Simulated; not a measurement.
# RuZn11S12, PBE: a self-consistent calculation at fixed positions

Program: an electronic-structure code (development build), plane waves with its own PAW datasets. The cell is a crystal's, with a point defect. It was generated, and needn't be a real material.

## Input

Lengths are in Å, energies in eV and positions fractional. Keys for the starting density, mixing and convergence are left out.

```yaml
crystal:
  lattice:
    - [0.0, 5.38717251, 5.38717251]
    - [5.38717251, 0.0, 5.38717251]
    - [8.08075877, 8.08075877, 0.0]
  atoms:
    - { symbol: Ru, position: [0.0, 0.0, 0.0], spin: 5.0 }
    - { symbol: Zn, position: [0.0, 0.0, 0.333333333] }
    - { symbol: Zn, position: [0.0, 0.0, 0.666666667] }
    - { symbol: Zn, position: [0.0, 0.5, 0.0] }
    - { symbol: Zn, position: [0.0, 0.5, 0.333333333] }
    - { symbol: Zn, position: [0.0, 0.5, 0.666666667] }
    - { symbol: Zn, position: [0.5, 0.0, 0.0] }
    - { symbol: Zn, position: [0.5, 0.0, 0.333333333] }
    - { symbol: Zn, position: [0.5, 0.0, 0.666666667] }
    - { symbol: Zn, position: [0.5, 0.5, 0.0] }
    - { symbol: Zn, position: [0.5, 0.5, 0.333333333] }
    - { symbol: Zn, position: [0.5, 0.5, 0.666666667] }
    - { symbol: S, position: [0.125, 0.125, 0.083333333] }
    - { symbol: S, position: [0.125, 0.125, 0.416666667] }
    - { symbol: S, position: [0.125, 0.125, 0.75] }
    - { symbol: S, position: [0.125, 0.625, 0.083333333] }
    - { symbol: S, position: [0.125, 0.625, 0.416666667] }
    - { symbol: S, position: [0.125, 0.625, 0.75] }
    - { symbol: S, position: [0.625, 0.125, 0.083333333] }
    - { symbol: S, position: [0.625, 0.125, 0.416666667] }
    - { symbol: S, position: [0.625, 0.125, 0.75] }
    - { symbol: S, position: [0.625, 0.625, 0.083333333] }
    - { symbol: S, position: [0.625, 0.625, 0.416666667] }
    - { symbol: S, position: [0.625, 0.625, 0.75] }
kpoints:
  mp_grid: { grid: [3, 3, 2], shift: [0.5, 0.5, 0.0] }
magnetization:
  spin_polarized: true
scf:
  occupations: { method: fermi_dirac, width: 0.0154 }
hamiltonian:
  pseudopotentials: { kind: paw }
  xc: pbe
basis:
  ecutwfc: 420
total_charge: 1
```

## Result

- Free energy: -53236.2572 eV per cell, -2218.1774 eV per atom (its zero depends on the PAW datasets)
- Energy extrapolated to zero smearing: -53236.2563 eV per cell
- Valence electrons: 219
- k-points at the start of the run: 8
- Spin: collinear

Electrons near each atom are the smooth valence density's integral over a sphere (radii in Å: Ru 1.40, Zn 1.40, S 1.32). The spheres may overlap, only waves up to 11 Å⁻¹ are summed, and the values aren't ionic charges. The spin moments are the program's own, from other spheres that don't overlap.

| Atom | Electrons | Spin moment, μB |
|---|---|---|
| Ru 1 | 15.15 | 0.53 |
| Zn 2 | 11.48 | 0.00 |
| Zn 3 | 11.48 | 0.00 |
| Zn 4 | 11.47 | 0.00 |
| Zn 5 | 11.48 | 0.00 |
| Zn 6 | 11.47 | 0.00 |
| Zn 7 | 11.47 | 0.00 |
| Zn 8 | 11.48 | 0.00 |
| Zn 9 | 11.47 | 0.00 |
| Zn 10 | 11.49 | 0.01 |
| Zn 11 | 11.49 | 0.00 |
| Zn 12 | 11.49 | 0.00 |
| S 13 | 5.46 | 0.01 |
| S 14 | 5.43 | 0.00 |
| S 15 | 5.46 | 0.01 |
| S 16 | 5.46 | 0.02 |
| S 17 | 5.44 | 0.00 |
| S 18 | 5.45 | 0.00 |
| S 19 | 5.46 | 0.02 |
| S 20 | 5.44 | 0.00 |
| S 21 | 5.45 | 0.00 |
| S 22 | 5.45 | 0.00 |
| S 23 | 5.45 | 0.00 |
| S 24 | 5.45 | 0.00 |

Long-wave Fourier components of the smooth valence density, as its integral over the cell times exp(-iG·r), in electrons:

| h k l | d, Å | Re | Im |
|---|---|---|---|
| 0 0 1 | 9.331 | 3.51 | 0.04 |
| 1 1 1 | 6.598 | 3.18 | -0.05 |
| 0 1 1 | 6.221 | 3.15 | 0.01 |
| 1 0 1 | 6.221 | 3.15 | 0.01 |
| 1 0 0 | 6.221 | 3.06 | 0.11 |
| 0 1 0 | 6.221 | 3.06 | 0.11 |
| 1 1 2 | 5.387 | 2.87 | -0.09 |
| 1 1 0 | 5.387 | 2.95 | 0.01 |
| 0 0 2 | 4.665 | 2.55 | 0.21 |
| 0 1 2 | 4.526 | 2.62 | 0.02 |
| 1 0 2 | 4.526 | 2.62 | 0.02 |
| 1 0 -1 | 4.526 | 2.54 | 0.03 |
| 0 1 -1 | 4.526 | 2.54 | 0.03 |
| 1 1 3 | 3.809 | 2.06 | 0.01 |

This state isn't known to be the ground state.
